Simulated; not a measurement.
# C2Cl2O4Pb2, PBE: a self-consistent calculation at fixed positions

Program: an electronic-structure code (development build), plane waves with its own PAW datasets. The cell is a slab in vacuum. It was generated, and needn't be a real material.

## Input

Lengths are in Å, energies in eV and positions fractional. Keys for the starting density, mixing and convergence are left out.

```yaml
crystal:
  lattice:
    - [4.226995, 0.0, 0.0]
    - [-0.028665, 4.277968, 0.0]
    - [0.0, 0.0, 20.520811]
  atoms:
    - { symbol: C, position: [0.637279, 0.394139, 0.091158] }
    - { symbol: C, position: [0.395946, 0.650713, 0.094974] }
    - { symbol: Cl, position: [0.345134, 0.343104, 0.271479] }
    - { symbol: Cl, position: [0.861888, 0.820839, 0.380808] }
    - { symbol: O, position: [0.857616, 0.387717, 0.13869] }
    - { symbol: O, position: [0.670841, 0.246244, 0.037954] }
    - { symbol: O, position: [0.231055, 0.687674, 0.039322] }
    - { symbol: O, position: [0.395155, 0.846525, 0.14052] }
    - { symbol: Pb, position: [0.833362, 0.852436, 0.224106] }
    - { symbol: Pb, position: [0.36173, 0.352454, 0.429027] }
kpoints:
  mp_grid: { grid: [4, 4, 1], shift: [0.5, 0.0, 0.0] }
magnetization:
  spin_polarized: false
scf:
  occupations: { method: fermi_dirac }
  lower_state_search: "off"
hamiltonian:
  pseudopotentials: { kind: paw }
  xc: pbe
basis:
  ecutwfc: 420
```

## Result

- Free energy: -28740.8182 eV per cell, -2874.0818 eV per atom (its zero depends on the PAW datasets)
- Energy extrapolated to zero smearing: -28740.7066 eV per cell
- Valence electrons: 74
- k-points at the start of the run: 8
- Spin: not polarised

Electrons near each atom are the smooth valence density's integral over a sphere (radii in Å: C 1.06, Cl 1.28, O 0.95, Pb 1.40). The spheres may overlap, only waves up to 11 Å⁻¹ are summed, and the values aren't ionic charges.

| Atom | Electrons |
|---|---|
| C 1 | 5.24 |
| C 2 | 5.31 |
| Cl 3 | 6.15 |
| Cl 4 | 6.13 |
| O 5 | 5.78 |
| O 6 | 5.76 |
| O 7 | 5.64 |
| O 8 | 5.92 |
| Pb 9 | 11.70 |
| Pb 10 | 11.74 |

Long-wave Fourier components of the smooth valence density, as its integral over the cell times exp(-iG·r), in electrons:

| h k l | d, Å | Re | Im |
|---|---|---|---|
| 0 0 1 | 20.521 | 9.81 | -47.4 |
| 0 0 2 | 10.260 | 1.15 | -9.44 |
| 0 0 3 | 6.840 | -4.62 | -20.1 |
| 0 0 4 | 5.130 | -2.78 | 5.61 |
| 0 1 0 | 4.278 | -7.31 | 1.33 |
| 1 0 0 | 4.227 | -7.68 | 1.36 |
| 0 1 1 | 4.188 | 3.53 | 7.35 |
| 0 1 -1 | 4.188 | -4.84 | 4.65 |
| 1 0 1 | 4.140 | 3.00 | 7.90 |
| 1 0 -1 | 4.140 | -5.39 | 4.27 |
| 0 0 5 | 4.104 | 8.74 | -16.1 |
| 0 1 2 | 3.949 | -2.82 | -7.68 |
| 0 1 -2 | 3.949 | -15.1 | -8.51 |
| 1 0 2 | 3.908 | -1.84 | -6.97 |

This state isn't known to be the ground state.
